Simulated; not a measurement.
# O2N4H8C2, PBE: a self-consistent calculation at fixed positions

Program: an electronic-structure code (development build), plane waves with its own PAW datasets. The cell is strained, with displaced atoms. It was generated, and needn't be a real material.

## Input

Lengths are in Å, energies in eV and positions fractional. Keys for the starting density, mixing and convergence are left out.

```yaml
crystal:
  lattice:
    - [5.624451, 0.011243, -0.034606]
    - [0.011243, 5.690126, -0.01141]
    - [-0.029072, -0.009585, 4.737633]
  atoms:
    - { symbol: O, position: [0.002117, 0.48702, 0.608913] }
    - { symbol: O, position: [0.488163, 0.989335, 0.393397] }
    - { symbol: "N", position: [0.159062, 0.649126, 0.18216] }
    - { symbol: "N", position: [0.656673, 0.859402, 0.813325] }
    - { symbol: "N", position: [0.855829, 0.3748, 0.166734] }
    - { symbol: "N", position: [0.361086, 0.123989, 0.85318] }
    - { symbol: H, position: [0.229386, 0.759952, 0.278801] }
    - { symbol: H, position: [0.755093, 0.754519, 0.699503] }
    - { symbol: H, position: [0.73836, 0.244311, 0.301019] }
    - { symbol: H, position: [0.258265, 0.254887, 0.722362] }
    - { symbol: H, position: [0.132502, 0.654691, 0.966574] }
    - { symbol: H, position: [0.644669, 0.862944, 0.039603] }
    - { symbol: H, position: [0.844839, 0.344608, 0.975616] }
    - { symbol: H, position: [0.362407, 0.157419, 0.042319] }
    - { symbol: C, position: [0.979037, 0.51533, 0.338698] }
    - { symbol: C, position: [0.488735, 0.983609, 0.659601] }
kpoints:
  mp_grid: { grid: [3, 3, 4], shift: [0.5, 0.0, 0.5] }
magnetization:
  spin_polarized: false
scf:
  occupations: { method: fermi_dirac }
  lower_state_search: "off"
hamiltonian:
  pseudopotentials: { kind: paw }
  xc: pbe
basis:
  ecutwfc: 420
```

## Result

- Free energy: -3299.9525 eV per cell, -206.2470 eV per atom (its zero depends on the PAW datasets)
- Energy extrapolated to zero smearing: -3299.9525 eV per cell
- Valence electrons: 48
- k-points at the start of the run: 18
- Spin: not polarised

Electrons near each atom are the smooth valence density's integral over a sphere (radii in Å: O 0.95, N 1.02, H 0.66, C 1.06). The spheres may overlap, only waves up to 11 Å⁻¹ are summed, and the values aren't ionic charges.

| Atom | Electrons |
|---|---|
| O 1 | 5.89 |
| O 2 | 5.95 |
| N 3 | 5.58 |
| N 4 | 5.57 |
| N 5 | 5.58 |
| N 6 | 5.53 |
| H 7 | 1.28 |
| H 8 | 1.03 |
| H 9 | 0.69 |
| H 10 | 0.78 |
| H 11 | 0.92 |
| H 12 | 0.84 |
| H 13 | 1.13 |
| H 14 | 1.15 |
| C 15 | 5.19 |
| C 16 | 5.33 |

Long-wave Fourier components of the smooth valence density, as its integral over the cell times exp(-iG·r), in electrons:

| h k l | d, Å | Re | Im |
|---|---|---|---|
| 0 1 0 | 5.690 | 0.33 | 1.28 |
| 1 0 0 | 5.624 | -0.17 | -0.23 |
| 0 0 1 | 4.737 | -1.05 | -0.29 |
| 1 1 0 | 4.008 | -22.5 | -1.46 |
| 1 -1 0 | 3.992 | -23.0 | -0.69 |
| 0 1 -1 | 3.648 | -0.10 | -7.49 |
| 1 0 -1 | 3.645 | 0.56 | 5.47 |
| 0 1 1 | 3.634 | 0.64 | 5.86 |
| 1 0 1 | 3.602 | -1.01 | -5.87 |
| 1 1 -1 | 3.077 | 5.90 | 10.1 |
| 1 -1 -1 | 3.062 | 7.21 | -10.4 |
| 1 -1 1 | 3.044 | 4.57 | 8.11 |
| 1 1 1 | 3.042 | 5.80 | -8.80 |
| 0 2 0 | 2.845 | 8.04 | 1.44 |

This state isn't known to be the ground state.
